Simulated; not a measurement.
# Cu2O4Na2, r2SCAN +U with spin-orbit coupling: a self-consistent calculation at fixed positions

Program: an electronic-structure code (development build), plane waves with its own PAW datasets. The cell is a known structure type with other elements put in, at an estimated volume. It was generated, and needn't be a real material.

## Input

Lengths are in Å, energies in eV and positions fractional. Keys for the starting density, mixing and convergence are left out.

```yaml
crystal:
  lattice:
    - [4.517089, 0.0, 0.0]
    - [2.258544, -5.274264, 0.0]
    - [0.0, 0.0, -4.698811]
  atoms:
    - { symbol: Cu, position: [0.0, 0.0, 0.75], spin: 1, spin_axis: [0.0, 0.0, -1.0] }
    - { symbol: Cu, position: [0.0, 0.0, 0.25], spin: 1, spin_axis: [0.0, 0.0, -1.0] }
    - { symbol: O, position: [0.103, 0.794, 0.0] }
    - { symbol: O, position: [0.897, 0.206, 0.5] }
    - { symbol: O, position: [0.897, 0.206, 0.0] }
    - { symbol: O, position: [0.103, 0.794, 0.5] }
    - { symbol: Na, position: [0.319, 0.362, 0.75] }
    - { symbol: Na, position: [0.681, 0.638, 0.25] }
kpoints:
  mp_grid: { grid: [4, 4, 4], shift: [0.0, 0.0, 0.5] }
magnetization:
  noncollinear: true
  spin_orbit: true
scf:
  occupations: { method: methfessel_paxton, width: 0.2323 }
hamiltonian:
  pseudopotentials: { kind: paw_fr }
  xc: r2scan
  hubbard:
    projectors: all-electron-ortho-atomic
    sites: [{ species: Cu, l: d, u_eff: 3.42 }]
basis:
  ecutwfc: 500
```

## Result

- Free energy: -18500.9419 eV per cell, -2312.6177 eV per atom (its zero depends on the PAW datasets)
- Energy extrapolated to zero smearing: -18500.9419 eV per cell
- Valence electrons: 80
- k-points at the start of the run: 14
- Spin: spinor wavefunctions, with every site's spin moment under 0.01 μB

Electrons near each atom are the smooth valence density's integral over a sphere (radii in Å: Cu 1.40, O 0.95, Na 1.40). The spheres may overlap, only waves up to 11 Å⁻¹ are summed, and the values aren't ionic charges.

| Atom | Electrons |
|---|---|
| Cu 1 | 23.15 |
| Cu 2 | 23.15 |
| O 3 | 6.06 |
| O 4 | 6.06 |
| O 5 | 6.06 |
| O 6 | 6.06 |
| Na 7 | 8.18 |
| Na 8 | 8.18 |

Eigenvalues of the Hubbard occupation matrices (spin and orbital together):

- Cu 1 3d: 0.60 0.60 0.96 0.96 0.99 0.99 0.99 0.99 0.99 0.99
- Cu 2 3d: 0.60 0.60 0.96 0.96 0.99 0.99 0.99 0.99 0.99 0.99

Long-wave Fourier components of the smooth valence density, as the integral over the cell of the density times exp(-iG·r), in electrons:

| h k l | d, Å | Re | Im |
|---|---|---|---|
| 0 1 0 | 5.274 | 29.9 | 0.00 |
| 1 0 0 | 4.152 | 42.9 | 0.00 |
| 1 1 0 | 4.152 | 42.9 | 0.00 |
| 0 1 1 | 3.508 | 10.8 | 0.00 |
| 0 1 -1 | 3.508 | -10.8 | 0.00 |
| 1 0 1 | 3.111 | 12.3 | 0.00 |
| 1 0 -1 | 3.111 | -12.3 | 0.00 |
| 1 1 1 | 3.111 | -12.3 | 0.00 |
| 1 1 -1 | 3.111 | 12.3 | 0.00 |
| 1 2 0 | 2.775 | 33.8 | 0.00 |
| 1 -1 0 | 2.775 | 33.8 | 0.00 |
| 0 2 0 | 2.637 | 10.8 | 0.00 |
| 1 2 1 | 2.389 | 3.23 | 0.00 |
| 1 2 -1 | 2.389 | -3.23 | 0.00 |

This state isn't known to be the ground state.
